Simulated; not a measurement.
# Th2TeN2, PBE: a self-consistent calculation at fixed positions

Program: an electronic-structure code (development build), plane waves with its own PAW datasets. The cell is strained, with displaced atoms. It was generated, and needn't be a real material.

## Input

Lengths are in Å, energies in eV and positions fractional. Keys for the starting density, mixing and convergence are left out.

```yaml
crystal:
  lattice:
    - [-0.004824, 4.201401, 0.025238]
    - [4.155462, -0.004824, -0.012779]
    - [2.09563, 2.058174, -6.731942]
  atoms:
    - { symbol: Th, position: [0.371565, 0.323618, 0.291585] }
    - { symbol: Th, position: [0.665955, 0.658186, 0.696353] }
    - { symbol: Te, position: [0.003862, 0.988794, 0.023988] }
    - { symbol: "N", position: [0.266987, 0.753345, 0.471656] }
    - { symbol: "N", position: [0.707722, 0.251269, 0.500544] }
kpoints:
  mp_grid: { grid: [5, 5, 3], shift: [0.0, 0.0, 0.0] }
magnetization:
  spin_polarized: false
scf:
  occupations: { method: cold, width: 0.1024 }
  lower_state_search: "off"
hamiltonian:
  pseudopotentials: { kind: paw }
  xc: pbe
basis:
  ecutwfc: 420
```

## Result

- Free energy: -34222.6434 eV per cell, -6844.5287 eV per atom (its zero depends on the PAW datasets)
- Energy extrapolated to zero smearing: -34222.6434 eV per cell
- Valence electrons: 50
- k-points at the start of the run: 38
- Spin: not polarised

Electrons near each atom are the smooth valence density's integral over a sphere (radii in Å: Th 1.40, Te 1.40, N 1.02). The spheres may overlap, only waves up to 11 Å⁻¹ are summed, and the values aren't ionic charges.

| Atom | Electrons |
|---|---|
| Th 1 | 8.61 |
| Th 2 | 8.47 |
| Te 3 | 14.18 |
| N 4 | 4.79 |
| N 5 | 4.81 |

Long-wave Fourier components of the smooth valence density, as its integral over the cell times exp(-iG·r), in electrons:

| h k l | d, Å | Re | Im |
|---|---|---|---|
| 0 0 1 | 6.738 | -1.01 | -3.22 |
| 1 0 0 | 4.024 | 2.87 | 0.41 |
| 1 0 1 | 3.997 | 5.26 | -1.29 |
| 0 1 1 | 3.978 | 4.16 | -1.63 |
| 0 1 0 | 3.964 | 5.78 | 0.42 |
| 0 0 2 | 3.369 | 9.58 | -2.36 |
| 1 0 -1 | 3.087 | 19.2 | -0.03 |
| 0 1 2 | 3.060 | 15.2 | -1.39 |
| 1 0 2 | 3.050 | 16.6 | -3.35 |
| 0 1 -1 | 3.041 | 16.3 | 2.27 |
| 1 -1 0 | 2.958 | 9.71 | -2.84 |
| 1 1 1 | 2.951 | 9.78 | -2.20 |
| 1 -1 -1 | 2.721 | 13.7 | 0.79 |
| 1 1 0 | 2.707 | 12.3 | 0.98 |

This state isn't known to be the ground state.
